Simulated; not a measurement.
# NaCoLu2F11, PBE: a self-consistent calculation at fixed positions

Program: an electronic-structure code (development build), plane waves with its own PAW datasets. The cell is a known structure type with other elements put in, then strained and with its atoms displaced. It was generated, and needn't be a real material.

## Input

Lengths are in Å, energies in eV and positions fractional. Keys for the starting density, mixing and convergence are left out.

```yaml
crystal:
  lattice:
    - [4.797436, 3.509301, -0.020244]
    - [4.799118, -3.511568, -0.000311]
    - [3.645277, 0.019752, -7.348826]
  atoms:
    - { symbol: Na, position: [0.967795, 0.010601, 0.999957] }
    - { symbol: Co, position: [0.030053, 0.035802, 0.48638] }
    - { symbol: Lu, position: [0.468468, 0.501776, 0.773015] }
    - { symbol: Lu, position: [0.448414, 0.541369, 0.243077] }
    - { symbol: F, position: [0.515159, 0.490517, 0.524032] }
    - { symbol: F, position: [0.289016, 0.707854, 0.012962] }
    - { symbol: F, position: [0.682481, 0.333778, 0.979149] }
    - { symbol: F, position: [0.240696, 0.229549, 0.34929] }
    - { symbol: F, position: [0.74471, 0.746783, 0.659153] }
    - { symbol: F, position: [0.268792, 0.268603, 0.89287] }
    - { symbol: F, position: [0.735349, 0.730048, 0.105588] }
    - { symbol: F, position: [0.225037, 0.786544, 0.70626] }
    - { symbol: F, position: [0.217795, 0.832583, 0.301363] }
    - { symbol: F, position: [0.775976, 0.220917, 0.317978] }
    - { symbol: F, position: [0.804908, 0.231847, 0.673321] }
kpoints:
  mp_grid: { grid: [4, 4, 3], shift: [0.0, 0.0, 0.0] }
magnetization:
  spin_polarized: false
scf:
  occupations: { method: fermi_dirac }
  lower_state_search: "off"
hamiltonian:
  pseudopotentials: { kind: paw }
  xc: pbe
basis:
  ecutwfc: 420
```

## Result

- Free energy: -44978.9375 eV per cell, -2998.5958 eV per atom (its zero depends on the PAW datasets)
- Energy extrapolated to zero smearing: -44978.7346 eV per cell
- Valence electrons: 153
- k-points at the start of the run: 26
- Spin: not polarised

Electrons near each atom are the smooth valence density's integral over a sphere (radii in Å: Na 1.40, Co 1.39, Lu 1.40, F 0.96). The spheres may overlap, only waves up to 11 Å⁻¹ are summed, and the values aren't ionic charges.

| Atom | Electrons |
|---|---|
| Na 1 | 8.38 |
| Co 2 | 16.36 |
| Lu 3 | 23.65 |
| Lu 4 | 23.06 |
| F 5 | 6.74 |
| F 6 | 6.71 |
| F 7 | 6.66 |
| F 8 | 6.72 |
| F 9 | 6.58 |
| F 10 | 6.77 |
| F 11 | 6.68 |
| F 12 | 6.72 |
| F 13 | 6.73 |
| F 14 | 6.58 |
| F 15 | 6.61 |

Long-wave Fourier components of the smooth valence density, as its integral over the cell times exp(-iG·r), in electrons:

| h k l | d, Å | Re | Im |
|---|---|---|---|
| 0 0 1 | 7.341 | -3.00 | 0.11 |
| 0 1 0 | 5.443 | -25.7 | 1.45 |
| 1 0 0 | 5.428 | -25.6 | -12.1 |
| 1 0 1 | 5.122 | -18.0 | -1.92 |
| 0 1 1 | 5.105 | -10.1 | 0.63 |
| 1 1 1 | 4.742 | -12.7 | 8.86 |
| 1 1 0 | 4.294 | 78.6 | -5.53 |
| 0 1 -1 | 3.885 | -14.3 | 11.5 |
| 1 0 -1 | 3.867 | -4.92 | 3.51 |
| 1 1 2 | 3.731 | -17.4 | -2.09 |
| 0 0 2 | 3.671 | -17.9 | 5.11 |
| 1 0 2 | 3.549 | 63.3 | 10.2 |
| 0 1 2 | 3.533 | 65.1 | -8.44 |
| 1 -1 0 | 3.510 | 53.6 | 11.6 |

This state isn't known to be the ground state.
